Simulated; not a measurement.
# GdKS2, PBE: a self-consistent calculation at fixed positions

Program: an electronic-structure code (development build), plane waves with its own PAW datasets. The cell is a known structure type with other elements put in, then strained and with its atoms displaced. It was generated, and needn't be a real material.

## Input

Lengths are in Å, energies in eV and positions fractional. Keys for the starting density, mixing and convergence are left out.

```yaml
crystal:
  lattice:
    - [1.94927, 3.51062, 0.080709]
    - [-2.039127, 3.5625, 0.058362]
    - [0.068849, -2.217952, 7.024489]
  atoms:
    - { symbol: Gd, position: [0.502201, 0.51806, 0.500477] }
    - { symbol: K, position: [0.995565, 0.998432, 0.993862] }
    - { symbol: S, position: [0.225232, 0.223467, 0.711339] }
    - { symbol: S, position: [0.75829, 0.765644, 0.30063] }
kpoints:
  mp_grid: { grid: [5, 5, 3], shift: [0.0, 0.0, 0.0] }
magnetization:
  spin_polarized: false
scf:
  occupations: { method: fermi_dirac }
  lower_state_search: "off"
hamiltonian:
  pseudopotentials: { kind: paw }
  xc: pbe
basis:
  ecutwfc: 420
```

## Result

- Free energy: -12674.1045 eV per cell, -3168.5261 eV per atom (its zero depends on the PAW datasets)
- Energy extrapolated to zero smearing: -12673.6990 eV per cell
- Valence electrons: 39
- k-points at the start of the run: 38
- Spin: not polarised

Electrons near each atom are the smooth valence density's integral over a sphere (radii in Å: Gd 1.40, K 1.40, S 1.32). The spheres may overlap, only waves up to 11 Å⁻¹ are summed, and the values aren't ionic charges.

| Atom | Electrons |
|---|---|
| Gd 1 | 15.87 |
| K 2 | 7.88 |
| S 3 | 5.39 |
| S 4 | 5.40 |

Long-wave Fourier components of the smooth valence density, as its integral over the cell times exp(-iG·r), in electrons:

| h k l | d, Å | Re | Im |
|---|---|---|---|
| 0 0 1 | 7.066 | -11.0 | 0.47 |
| 0 0 2 | 3.533 | 11.8 | 0.81 |
| 0 1 0 | 3.470 | -5.03 | 1.42 |
| 1 1 -1 | 3.463 | -5.61 | 1.50 |
| 1 0 0 | 3.406 | -5.24 | 0.35 |
| 1 1 0 | 3.393 | 10.7 | -1.82 |
| 0 1 -1 | 3.325 | 10.6 | -1.88 |
| 1 0 -1 | 3.240 | 10.6 | -0.72 |
| 0 1 1 | 2.940 | 20.0 | -0.97 |
| 1 0 1 | 2.922 | 20.0 | 0.22 |
| 1 1 -2 | 2.888 | 19.7 | -0.63 |
| 1 1 1 | 2.769 | -2.76 | 1.76 |
| 0 1 -2 | 2.692 | -3.14 | 0.94 |
| 1 0 -2 | 2.631 | -3.09 | 0.10 |

This state isn't known to be the ground state.
